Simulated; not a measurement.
# Zn4Pb2Hf2S8, r2SCAN: a self-consistent calculation at fixed positions

Program: an electronic-structure code (development build), plane waves with its own PAW datasets. The cell is a known structure type with other elements put in, then strained and with its atoms displaced. It was generated, and needn't be a real material.

## Input

Lengths are in Å, energies in eV and positions fractional. Keys for the starting density, mixing and convergence are left out.

```yaml
crystal:
  lattice:
    - [0.129845, 7.589652, -0.031236]
    - [7.026047, -3.672728, -0.044791]
    - [2.079179, 0.059004, -5.761629]
  atoms:
    - { symbol: Zn, position: [0.622693, 0.501492, 0.795941] }
    - { symbol: Zn, position: [0.12743, 0.500447, 0.715312] }
    - { symbol: Zn, position: [0.372986, 0.487003, 0.231114] }
    - { symbol: Zn, position: [0.900659, 0.512043, 0.266442] }
    - { symbol: Pb, position: [0.648902, 0.012791, 0.744369] }
    - { symbol: Pb, position: [0.368298, 0.981832, 0.24653] }
    - { symbol: Hf, position: [0.120673, 0.999964, 0.752936] }
    - { symbol: Hf, position: [0.858599, 0.980031, 0.27229] }
    - { symbol: S, position: [0.220074, 0.178023, 0.029114] }
    - { symbol: S, position: [0.028264, 0.834638, 0.49519] }
    - { symbol: S, position: [0.799266, 0.806099, 0.988205] }
    - { symbol: S, position: [0.994687, 0.19148, 0.490277] }
    - { symbol: S, position: [0.428662, 0.198475, 0.530837] }
    - { symbol: S, position: [0.227477, 0.762969, 0.955571] }
    - { symbol: S, position: [0.564502, 0.779228, 0.462775] }
    - { symbol: S, position: [0.771149, 0.240466, 0.027095] }
kpoints:
  mp_grid: { grid: [3, 3, 3], shift: [0.0, 0.5, 0.0] }
magnetization:
  spin_polarized: false
scf:
  occupations: { method: fermi_dirac, width: 0.0122 }
  lower_state_search: "off"
hamiltonian:
  pseudopotentials: { kind: paw }
  xc: r2scan
basis:
  ecutwfc: 500
```

## Result

- Free energy: -75861.9327 eV per cell, -4741.3708 eV per atom (its zero depends on the PAW datasets)
- Energy extrapolated to zero smearing: -75861.9306 eV per cell
- Valence electrons: 176
- k-points at the start of the run: 14
- Spin: not polarised

Electrons near each atom are the smooth valence density's integral over a sphere (radii in Å: Zn 1.40, Pb 1.40, Hf 1.40, S 1.32). The spheres may overlap, only waves up to 11 Å⁻¹ are summed, and the values aren't ionic charges.

| Atom | Electrons |
|---|---|
| Zn 1 | 10.83 |
| Zn 2 | 10.83 |
| Zn 3 | 10.86 |
| Zn 4 | 10.85 |
| Pb 5 | 12.12 |
| Pb 6 | 12.20 |
| Hf 7 | 24.71 |
| Hf 8 | 24.71 |
| S 9 | 5.60 |
| S 10 | 5.81 |
| S 11 | 5.64 |
| S 12 | 5.68 |
| S 13 | 5.57 |
| S 14 | 5.46 |
| S 15 | 5.73 |
| S 16 | 5.38 |

Long-wave Fourier components of the smooth valence density, as its integral over the cell times exp(-iG·r), in electrons:

| h k l | d, Å | Re | Im |
|---|---|---|---|
| 1 0 0 | 6.674 | 22.5 | 0.12 |
| 0 1 0 | 6.647 | 38.7 | 3.41 |
| 1 -1 0 | 6.507 | 22.5 | 0.32 |
| 0 0 1 | 5.744 | -2.19 | -0.98 |
| 0 1 1 | 5.364 | -2.46 | 0.48 |
| 1 0 1 | 4.805 | 11.6 | 1.51 |
| 1 -1 -1 | 4.704 | -17.5 | -6.15 |
| 1 0 -1 | 4.009 | -19.8 | -1.72 |
| 1 -1 1 | 3.995 | 15.8 | -4.99 |
| 1 1 0 | 3.877 | 13.6 | 5.16 |
| 1 1 1 | 3.801 | 21.0 | 3.12 |
| 2 -1 0 | 3.793 | -9.41 | 0.30 |
| 1 -2 0 | 3.778 | 19.1 | -1.89 |
| 0 1 -1 | 3.749 | -7.90 | -0.80 |

This state isn't known to be the ground state.
